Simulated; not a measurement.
# Ge3Pd2Co, a composed functional +U: a self-consistent calculation at fixed positions

Program: an electronic-structure code (development build), plane waves with its own PAW datasets. The cell is a crystal's, with a point defect. It was generated, and needn't be a real material.

## Input

Lengths are in Å, energies in eV and positions fractional. Keys for the starting density, mixing and convergence are left out.

```yaml
crystal:
  lattice:
    - [-0.012539, 4.248698, -0.031978]
    - [4.245907, -0.012539, 0.00598]
    - [2.109712, 2.15536, -5.064722]
  atoms:
    - { symbol: Ge, position: [0.361197, 0.364968, 0.239125] }
    - { symbol: Ge, position: [0.619931, 0.630665, 0.761014] }
    - { symbol: Ge, position: [0.938859, 0.98768, 0.019758] }
    - { symbol: Pd, position: [0.733813, 0.248119, 0.51071] }
    - { symbol: Pd, position: [0.255163, 0.772251, 0.489613] }
    - { symbol: Co, position: [0.549565, 0.014938, 0.926825] }
kpoints:
  mp_grid: { grid: [5, 5, 4], shift: [0.5, 0.0, 0.5] }
magnetization:
  spin_polarized: false
scf:
  occupations: { method: methfessel_paxton, width: 0.0699 }
  lower_state_search: "off"
hamiltonian:
  pseudopotentials: { kind: paw }
  xc: { exchange: r2scan, correlation: pbesol }
  hubbard:
    projectors: all-electron-ortho-atomic
    sites: [{ species: Co, l: d, u_eff: 2.75 }]
basis:
  ecutwfc: 500
```

## Result

- Free energy: -32044.0234 eV per cell, -5340.6706 eV per atom (its zero depends on the PAW datasets)
- Energy extrapolated to zero smearing: -32044.0236 eV per cell
- Valence electrons: 95
- k-points at the start of the run: 50
- Spin: not polarised

Electrons near each atom are the smooth valence density's integral over a sphere (radii in Å: Ge 1.40, Pd 1.40, Co 1.39). The spheres may overlap, only waves up to 11 Å⁻¹ are summed, and the values aren't ionic charges.

| Atom | Electrons |
|---|---|
| Ge 1 | 13.30 |
| Ge 2 | 13.58 |
| Ge 3 | 13.43 |
| Pd 4 | 17.81 |
| Pd 5 | 17.51 |
| Co 6 | 18.19 |

Eigenvalues of the Hubbard occupation matrices (for one spin):

- Co 6 3d: 0.73 0.75 0.86 0.87 0.89

Long-wave Fourier components of the smooth valence density, as its integral over the cell times exp(-iG·r), in electrons:

| h k l | d, Å | Re | Im |
|---|---|---|---|
| 0 0 1 | 5.051 | -3.31 | 5.32 |
| 1 0 1 | 3.937 | -20.5 | -0.26 |
| 0 1 0 | 3.918 | 12.5 | -0.80 |
| 0 1 1 | 3.910 | 6.73 | 4.39 |
| 1 0 0 | 3.896 | -20.3 | 7.52 |
| 1 -1 0 | 3.012 | -7.24 | 4.31 |
| 1 1 1 | 2.994 | -7.84 | 4.63 |
| 1 0 2 | 2.658 | 10.8 | -4.94 |
| 0 1 -1 | 2.642 | 28.3 | -4.10 |
| 0 1 2 | 2.635 | 25.7 | 7.45 |
| 1 0 -1 | 2.620 | 14.1 | 13.4 |
| 1 -1 1 | 2.601 | 18.5 | 0.92 |
| 1 1 2 | 2.586 | 22.6 | -4.24 |
| 1 -1 -1 | 2.573 | 20.7 | 13.1 |

This state isn't known to be the ground state.
